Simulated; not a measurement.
# Tm2Sb2, PBEsol: a self-consistent calculation at fixed positions

Program: an electronic-structure code (development build), plane waves with its own PAW datasets. The cell is a known structure type with other elements put in, at an estimated volume. It was generated, and needn't be a real material.

## Input

Lengths are in Å, energies in eV and positions fractional. Keys for the starting density, mixing and convergence are left out.

```yaml
crystal:
  lattice:
    - [6.00544368, 3.00272184, 3.00272184]
    - [3.00272184, 6.00544368, 3.00272184]
    - [3.00272184, 3.00272184, 6.00544368]
  atoms:
    - { symbol: Tm, position: [0.0, 0.0, 0.0], spin: 2.0 }
    - { symbol: Tm, position: [0.5, 0.5, 0.5], spin: -2.0 }
    - { symbol: Sb, position: [0.25, 0.25, 0.25] }
    - { symbol: Sb, position: [0.75, 0.75, 0.75] }
kpoints:
  mp_grid: { grid: [5, 5, 5], shift: [0.0, 0.0, 0.0] }
magnetization:
  spin_polarized: true
scf:
  occupations: { method: fermi_dirac, width: 0.0211 }
hamiltonian:
  pseudopotentials: { kind: paw }
  xc: pbesol
basis:
  ecutwfc: 420
```

## Result

- Free energy: -38410.7792 eV per cell, -9602.6948 eV per atom (its zero depends on the PAW datasets)
- Energy extrapolated to zero smearing: -38410.7523 eV per cell
- Valence electrons: 76
- k-points at the start of the run: 63 (the crystal's symmetry wasn't imposed)
- Spin: collinear
- Total spin moment of the cell: about 0.0 μB

Electrons near each atom are the smooth valence density's integral over a sphere (radii in Å: Tm 1.40, Sb 1.40). The spheres may overlap, only waves up to 11 Å⁻¹ are summed, and the values aren't ionic charges. The spin moments are the program's own, from other spheres that don't overlap.

| Atom | Electrons | Spin moment, μB |
|---|---|---|
| Tm 1 | 20.92 | 1.44 |
| Tm 2 | 20.92 | -1.44 |
| Sb 3 | 13.33 | 0.00 |
| Sb 4 | 13.33 | 0.00 |

Long-wave Fourier components of the smooth valence density, as its integral over the cell times exp(-iG·r), in electrons:

| h k l | d, Å | Re | Im |
|---|---|---|---|
| 2 2 2 | 3.467 | 14.0 | 0.00 |
| 0 1 1 | 3.467 | 13.9 | 0.00 |
| 1 0 1 | 3.467 | 13.9 | 0.00 |
| 1 1 0 | 3.467 | 13.9 | 0.00 |
| 1 2 1 | 3.003 | 49.2 | 0.00 |
| 1 1 2 | 3.003 | 49.2 | 0.00 |
| 2 1 1 | 3.003 | 49.2 | 0.00 |
| 2 3 3 | 2.123 | 37.0 | 0.00 |
| 0 1 -1 | 2.123 | 37.0 | 0.00 |
| 1 0 -1 | 2.123 | 37.0 | 0.00 |
| 1 -1 0 | 2.123 | 37.0 | 0.00 |
| 3 2 3 | 2.123 | 37.0 | 0.00 |
| 3 3 2 | 2.123 | 37.0 | 0.00 |
| 1 3 2 | 1.811 | 10.7 | 0.00 |

This state isn't known to be the ground state. An open f shell has many self-consistent states, and a run often ends in a higher one.
